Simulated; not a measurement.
# Pd4Nd2Si4B, PBE: a self-consistent calculation at fixed positions

Program: an electronic-structure code (development build), plane waves with its own PAW datasets. The cell is a crystal's, with a point defect. It was generated, and needn't be a real material.

## Input

Lengths are in Å, energies in eV and positions fractional. Keys for the starting density, mixing and convergence are left out.

```yaml
crystal:
  lattice:
    - [-2.297241, 6.446218, 5.109547]
    - [4.317297, -0.000886, -0.116655]
    - [2.295469, 2.1386, -5.097375]
  atoms:
    - { symbol: Pd, position: [0.378052, 0.215463, 0.871014] }
    - { symbol: Pd, position: [0.876216, 0.260298, 0.370971] }
    - { symbol: Pd, position: [0.122098, 0.733898, 0.612957] }
    - { symbol: Pd, position: [0.622579, 0.757832, 0.139388] }
    - { symbol: Nd, position: [0.000276, 0.996387, 0.007361] }
    - { symbol: Nd, position: [0.502824, 0.977087, 0.515671] }
    - { symbol: Si, position: [0.18843, 0.400961, 0.427141] }
    - { symbol: Si, position: [0.698489, 0.380707, 0.926325] }
    - { symbol: Si, position: [0.302103, 0.603324, 0.071466] }
    - { symbol: Si, position: [0.806462, 0.597636, 0.546625] }
    - { symbol: B, position: [0.805184, 0.322566, 0.800943] }
kpoints:
  mp_grid: { grid: [3, 5, 4], shift: [0.0, 0.5, 0.5] }
magnetization:
  spin_polarized: false
scf:
  occupations: { method: fermi_dirac }
  lower_state_search: "off"
hamiltonian:
  pseudopotentials: { kind: paw }
  xc: pbe
basis:
  ecutwfc: 420
```

## Result

- Free energy: -45250.1074 eV per cell, -4113.6461 eV per atom (its zero depends on the PAW datasets)
- Energy extrapolated to zero smearing: -45249.4933 eV per cell
- Valence electrons: 119
- k-points at the start of the run: 30
- Spin: not polarised

Electrons near each atom are the smooth valence density's integral over a sphere (radii in Å: Pd 1.40, Nd 1.40, Si 1.40, B 1.15). The spheres may overlap, only waves up to 11 Å⁻¹ are summed, and the values aren't ionic charges.

| Atom | Electrons |
|---|---|
| Pd 1 | 17.40 |
| Pd 2 | 17.49 |
| Pd 3 | 17.44 |
| Pd 4 | 17.45 |
| Nd 5 | 11.64 |
| Nd 6 | 11.47 |
| Si 7 | 3.56 |
| Si 8 | 4.38 |
| Si 9 | 3.47 |
| Si 10 | 4.51 |
| B 11 | 4.11 |

Long-wave Fourier components of the smooth valence density, as its integral over the cell times exp(-iG·r), in electrons:

| h k l | d, Å | Re | Im |
|---|---|---|---|
| 1 0 0 | 7.906 | 1.13 | 2.97 |
| 0 0 1 | 5.282 | -1.14 | 0.68 |
| 1 0 -1 | 5.037 | -37.3 | 1.67 |
| 1 -1 -1 | 4.045 | 8.40 | 2.12 |
| 2 0 0 | 3.953 | 11.5 | 0.97 |
| 1 0 1 | 3.945 | 10.4 | -0.47 |
| 0 1 0 | 3.889 | 11.5 | -0.41 |
| 0 1 1 | 3.818 | 7.62 | -2.01 |
| 1 -1 0 | 3.751 | -6.82 | -0.14 |
| 2 0 -1 | 3.651 | 2.28 | 2.93 |
| 2 -1 -1 | 3.417 | 3.77 | 0.25 |
| 1 1 0 | 3.276 | -2.22 | -3.28 |
| 2 -1 0 | 3.043 | -29.5 | -0.84 |
| 1 1 1 | 3.042 | -27.4 | -1.79 |

This state isn't known to be the ground state.
